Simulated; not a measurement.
# N3O6CdCs, PBE: a self-consistent calculation at fixed positions

Program: an electronic-structure code (development build), plane waves with its own PAW datasets. The cell is strained, with displaced atoms. It was generated, and needn't be a real material.

## Input

Lengths are in Å, energies in eV and positions fractional. Keys for the starting density, mixing and convergence are left out.

```yaml
crystal:
  lattice:
    - [3.981742, 2.261173, 3.146538]
    - [-4.159887, 2.39538, 3.270489]
    - [0.027154, -4.354698, 2.99391]
  atoms:
    - { symbol: "N", position: [0.043482, 0.084745, 0.497322] }
    - { symbol: "N", position: [0.482818, 0.043324, 0.08311] }
    - { symbol: "N", position: [0.092873, 0.492841, 0.040704] }
    - { symbol: O, position: [0.869864, 0.007909, 0.611399] }
    - { symbol: O, position: [0.611302, 0.86409, 0.002819] }
    - { symbol: O, position: [0.998707, 0.617217, 0.870555] }
    - { symbol: Cd, position: [0.027711, 0.014985, 0.017557] }
    - { symbol: O, position: [0.253301, 0.073574, 0.569112] }
    - { symbol: O, position: [0.563982, 0.251666, 0.087134] }
    - { symbol: O, position: [0.073523, 0.572464, 0.248855] }
    - { symbol: Cs, position: [0.539479, 0.550904, 0.562796] }
kpoints:
  mp_grid: { grid: [3, 3, 4], shift: [0.5, 0.0, 0.5] }
magnetization:
  spin_polarized: false
scf:
  occupations: { method: fermi_dirac }
  lower_state_search: "off"
hamiltonian:
  pseudopotentials: { kind: paw }
  xc: pbe
basis:
  ecutwfc: 420
```

## Result

- Free energy: -18472.7499 eV per cell, -1679.3409 eV per atom (its zero depends on the PAW datasets)
- Energy extrapolated to zero smearing: -18472.7497 eV per cell
- Valence electrons: 80
- k-points at the start of the run: 18
- Spin: not polarised

Electrons near each atom are the smooth valence density's integral over a sphere (radii in Å: N 1.02, O 0.95, Cd 1.40, Cs 1.40). The spheres may overlap, only waves up to 11 Å⁻¹ are summed, and the values aren't ionic charges.

| Atom | Electrons |
|---|---|
| N 1 | 6.23 |
| N 2 | 5.62 |
| N 3 | 6.15 |
| O 4 | 6.01 |
| O 5 | 5.77 |
| O 6 | 5.91 |
| Cd 7 | 18.51 |
| O 8 | 5.98 |
| O 9 | 5.85 |
| O 10 | 6.08 |
| Cs 11 | 6.70 |

Long-wave Fourier components of the smooth valence density, as its integral over the cell times exp(-iG·r), in electrons:

| h k l | d, Å | Re | Im |
|---|---|---|---|
| 0 1 0 | 5.805 | 19.9 | -1.15 |
| 1 0 0 | 5.554 | 19.3 | -3.72 |
| 0 0 1 | 5.283 | 19.8 | -1.47 |
| 1 -1 0 | 4.068 | 12.2 | -2.84 |
| 1 1 0 | 3.960 | 5.96 | 3.36 |
| 0 1 -1 | 3.956 | 11.7 | -0.38 |
| 0 1 1 | 3.860 | 5.31 | 4.61 |
| 1 0 -1 | 3.850 | 11.6 | 0.18 |
| 1 0 1 | 3.806 | 5.56 | 2.94 |
| 1 -1 1 | 3.237 | -5.94 | 6.03 |
| 1 -1 -1 | 3.209 | -4.62 | -8.92 |
| 1 1 -1 | 3.208 | -6.81 | 6.00 |
| 1 1 1 | 3.131 | 1.23 | 10.7 |
| 0 2 0 | 2.902 | 27.1 | -15.1 |

This state isn't known to be the ground state.
